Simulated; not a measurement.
# La3Mg3Tl3, PBE: a self-consistent calculation at fixed positions

Program: an electronic-structure code (development build), plane waves with its own PAW datasets. The cell is a slab in vacuum. It was generated, and needn't be a real material.

## Input

Lengths are in Å, energies in eV and positions fractional. Keys for the starting density, mixing and convergence are left out.

```yaml
crystal:
  lattice:
    - [20.887221, 0.0, 0.0]
    - [0.002821, -4.831098, 0.0]
    - [0.0, 0.0, 13.647671]
  atoms:
    - { symbol: La, position: [0.180226, 0.004636, 0.094329] }
    - { symbol: La, position: [0.713732, 0.989801, 0.154542] }
    - { symbol: La, position: [0.90936, 0.993218, 0.172722] }
    - { symbol: Mg, position: [0.29498, 0.481769, 0.164959] }
    - { symbol: Mg, position: [0.047085, 0.49098, 0.155415] }
    - { symbol: Mg, position: [0.455028, 0.498525, 0.116513] }
    - { symbol: Tl, position: [0.029213, 0.022242, 0.008434] }
    - { symbol: Tl, position: [0.816824, 0.49602, 0.079267] }
    - { symbol: Tl, position: [0.600009, 0.497942, 0.136053] }
kpoints:
  mp_grid: { grid: [1, 4, 1], shift: [0.5, 0.0, 0.0] }
magnetization:
  spin_polarized: false
scf:
  occupations: { method: fermi_dirac }
  lower_state_search: "off"
hamiltonian:
  pseudopotentials: { kind: paw }
  xc: pbe
basis:
  ecutwfc: 420
```

## Result

- Free energy: -58846.5491 eV per cell, -6538.5055 eV per atom (its zero depends on the PAW datasets)
- Energy extrapolated to zero smearing: -58846.2720 eV per cell
- Valence electrons: 102
- k-points at the start of the run: 3
- Spin: not polarised

Electrons near each atom are the smooth valence density's integral over a sphere (radii in Å: La 1.40, Mg 1.40, Tl 1.40). The spheres may overlap, only waves up to 11 Å⁻¹ are summed, and the values aren't ionic charges.

| Atom | Electrons |
|---|---|
| La 1 | 8.12 |
| La 2 | 8.13 |
| La 3 | 8.13 |
| Mg 4 | 8.73 |
| Mg 5 | 8.75 |
| Mg 6 | 8.69 |
| Tl 7 | 11.25 |
| Tl 8 | 11.29 |
| Tl 9 | 11.24 |

Long-wave Fourier components of the smooth valence density, as the integral over the cell of the density times exp(-iG·r), in electrons:

| h k l | d, Å | Re | Im |
|---|---|---|---|
| 1 0 0 | 20.887 | 15.8 | 8.31 |
| 0 0 1 | 13.648 | 68.9 | -62.5 |
| 1 0 1 | 11.425 | 19.6 | 2.20 |
| 1 0 -1 | 11.425 | 6.87 | 7.42 |
| 2 0 0 | 10.444 | 4.01 | -4.98 |
| 2 0 1 | 8.294 | 3.79 | -2.40 |
| 2 0 -1 | 8.294 | 6.01 | -7.12 |
| 3 0 0 | 6.962 | 4.71 | -2.56 |
| 0 0 2 | 6.824 | 4.33 | -71.1 |
| 1 0 2 | 6.487 | 16.5 | -1.66 |
| 1 0 -2 | 6.487 | 3.11 | -0.06 |
| 3 0 1 | 6.202 | 4.34 | -9.07 |
| 3 0 -1 | 6.202 | -3.58 | -2.51 |
| 2 0 2 | 5.713 | 3.64 | -0.27 |

This state isn't known to be the ground state.
